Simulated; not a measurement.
# AgS8Bi6, r2SCAN: a self-consistent calculation at fixed positions

Program: an electronic-structure code (development build), plane waves with its own PAW datasets. The cell is a crystal's, with a point defect. It was generated, and needn't be a real material.

## Input

Lengths are in Å, energies in eV and positions fractional. Keys for the starting density, mixing and convergence are left out.

```yaml
crystal:
  lattice:
    - [-0.064713, 3.966619, 0.103711]
    - [7.160867, -2.094075, -0.073211]
    - [2.025744, -0.405423, -14.796738]
  atoms:
    - { symbol: Ag, position: [0.527294, 0.021562, 0.489473] }
    - { symbol: S, position: [0.095454, 0.173718, 0.769056] }
    - { symbol: S, position: [0.268579, 0.407952, 0.125954] }
    - { symbol: S, position: [0.804491, 0.600909, 0.871761] }
    - { symbol: Bi, position: [0.516847, 0.912702, 0.808212] }
    - { symbol: Bi, position: [0.606576, 0.086997, 0.190516] }
    - { symbol: Bi, position: [0.160971, 0.278126, 0.933282] }
    - { symbol: Bi, position: [0.87189, 0.698658, 0.075282] }
    - { symbol: S, position: [0.182289, 0.250363, 0.541131] }
    - { symbol: S, position: [0.900258, 0.72379, 0.465952] }
    - { symbol: S, position: [0.477539, 0.997428, 0.997203] }
    - { symbol: Bi, position: [0.278653, 0.497819, 0.379686] }
    - { symbol: Bi, position: [0.782047, 0.474842, 0.62928] }
    - { symbol: S, position: [0.388182, 0.77796, 0.663138] }
    - { symbol: S, position: [0.558931, 0.264287, 0.335644] }
kpoints:
  mp_grid: { grid: [5, 3, 2], shift: [0.5, 0.0, 0.5] }
magnetization:
  spin_polarized: false
scf:
  occupations: { method: fermi_dirac }
  lower_state_search: "off"
hamiltonian:
  pseudopotentials: { kind: paw }
  xc: r2scan
basis:
  ecutwfc: 500
```

## Result

- Free energy: -89318.8480 eV per cell, -5954.5899 eV per atom (its zero depends on the PAW datasets)
- Energy extrapolated to zero smearing: -89318.7951 eV per cell
- Valence electrons: 157
- k-points at the start of the run: 15
- Spin: not polarised

Electrons near each atom are the smooth valence density's integral over a sphere (radii in Å: Ag 1.40, S 1.32, Bi 1.40). The spheres may overlap, only waves up to 11 Å⁻¹ are summed, and the values aren't ionic charges.

| Atom | Electrons |
|---|---|
| Ag 1 | 17.86 |
| S 2 | 5.31 |
| S 3 | 5.15 |
| S 4 | 5.14 |
| Bi 5 | 12.72 |
| Bi 6 | 12.59 |
| Bi 7 | 12.59 |
| Bi 8 | 12.58 |
| S 9 | 5.20 |
| S 10 | 5.17 |
| S 11 | 5.24 |
| Bi 12 | 12.63 |
| Bi 13 | 12.51 |
| S 14 | 5.26 |
| S 15 | 5.33 |

Long-wave Fourier components of the smooth valence density, as its integral over the cell times exp(-iG·r), in electrons:

| h k l | d, Å | Re | Im |
|---|---|---|---|
| 0 0 1 | 14.776 | -5.19 | 4.81 |
| 0 0 2 | 7.388 | 18.9 | 2.19 |
| 0 1 0 | 7.058 | 5.94 | -9.33 |
| 0 1 1 | 6.739 | -3.57 | 5.99 |
| 0 1 -1 | 6.053 | 9.22 | -0.35 |
| 0 1 2 | 5.495 | 7.23 | 3.56 |
| 0 0 3 | 4.925 | -16.6 | -8.72 |
| 0 1 -2 | 4.785 | -7.35 | -1.86 |
| 0 1 3 | 4.328 | -14.2 | -1.28 |
| 1 -1 0 | 3.838 | -17.7 | 3.57 |
| 0 1 -3 | 3.801 | -56.7 | 0.96 |
| 1 -1 -1 | 3.796 | 17.2 | 0.19 |
| 1 0 0 | 3.790 | -20.9 | 3.24 |
| 0 0 4 | 3.694 | -7.43 | 4.46 |

This state isn't known to be the ground state.
